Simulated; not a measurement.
# CY2, a composed functional: a self-consistent calculation at fixed positions

Program: an electronic-structure code (development build), plane waves with its own PAW datasets. The cell matches entry 1531888 of the Crystallography Open Database, at 1.049 times its volume per atom.

## Input

Lengths are in Å, energies in eV and positions fractional. Keys for the starting density, mixing and convergence are left out.

```yaml
crystal:
  lattice:
    - [1.841482, 3.189537, 0.0]
    - [-1.841482, 3.189537, 0.0]
    - [0.0, -2.126358, 6.084018]
  atoms:
    - { symbol: C, position: [0.0, 0.0, 0.0] }
    - { symbol: "Y", position: [0.25793, 0.25793, 0.77379] }
    - { symbol: "Y", position: [0.74207, 0.74207, 0.22621] }
kpoints:
  mp_grid: { grid: [6, 6, 3], shift: [0.0, 0.0, 0.5] }
magnetization:
  spin_polarized: false
scf:
  occupations: { method: fermi_dirac }
  lower_state_search: "off"
hamiltonian:
  pseudopotentials: { kind: paw }
  xc:
    exchange: { pbe: { weight: 1.0, kappa: 0.52, mu: 0.1143 } }
    correlation: { pbe: { weight: 1.0, beta: 0.0451 } }
basis:
  ecutwfc: 420
```

## Result

- Free energy: -7821.2328 eV per cell, -2607.0776 eV per atom (its zero depends on the PAW datasets)
- Energy extrapolated to zero smearing: -7821.1922 eV per cell
- Valence electrons: 26
- k-points at the start of the run: 34
- Spin: not polarised

Electrons near each atom are the smooth valence density's integral over a sphere (radii in Å: C 1.06, Y 1.40). The spheres may overlap, only waves up to 11 Å⁻¹ are summed, and the values aren't ionic charges.

| Atom | Electrons |
|---|---|
| C 1 | 3.59 |
| Y 2 | 8.88 |
| Y 3 | 8.88 |

Long-wave Fourier components of the smooth valence density, as its integral over the cell times exp(-iG·r), in electrons:

| h k l | d, Å | Re | Im |
|---|---|---|---|
| 0 0 1 | 6.084 | 6.34 | 0.00 |
| 0 1 0 | 3.142 | 2.00 | 0.00 |
| 1 0 0 | 3.142 | 2.00 | 0.00 |
| 1 1 -1 | 3.142 | 2.00 | 0.00 |
| 0 0 2 | 3.042 | -7.55 | 0.00 |
| 0 1 -1 | 3.011 | -7.99 | 0.00 |
| 1 0 -1 | 3.011 | -7.99 | 0.00 |
| 1 1 0 | 3.011 | -7.99 | 0.00 |
| 0 1 1 | 2.614 | 10.7 | 0.00 |
| 1 0 1 | 2.614 | 10.7 | 0.00 |
| 1 1 -2 | 2.614 | 10.7 | 0.00 |
| 0 1 -2 | 2.402 | -0.31 | 0.00 |
| 1 0 -2 | 2.402 | -0.31 | 0.00 |
| 1 1 1 | 2.402 | -0.31 | 0.00 |

This state isn't known to be the ground state.
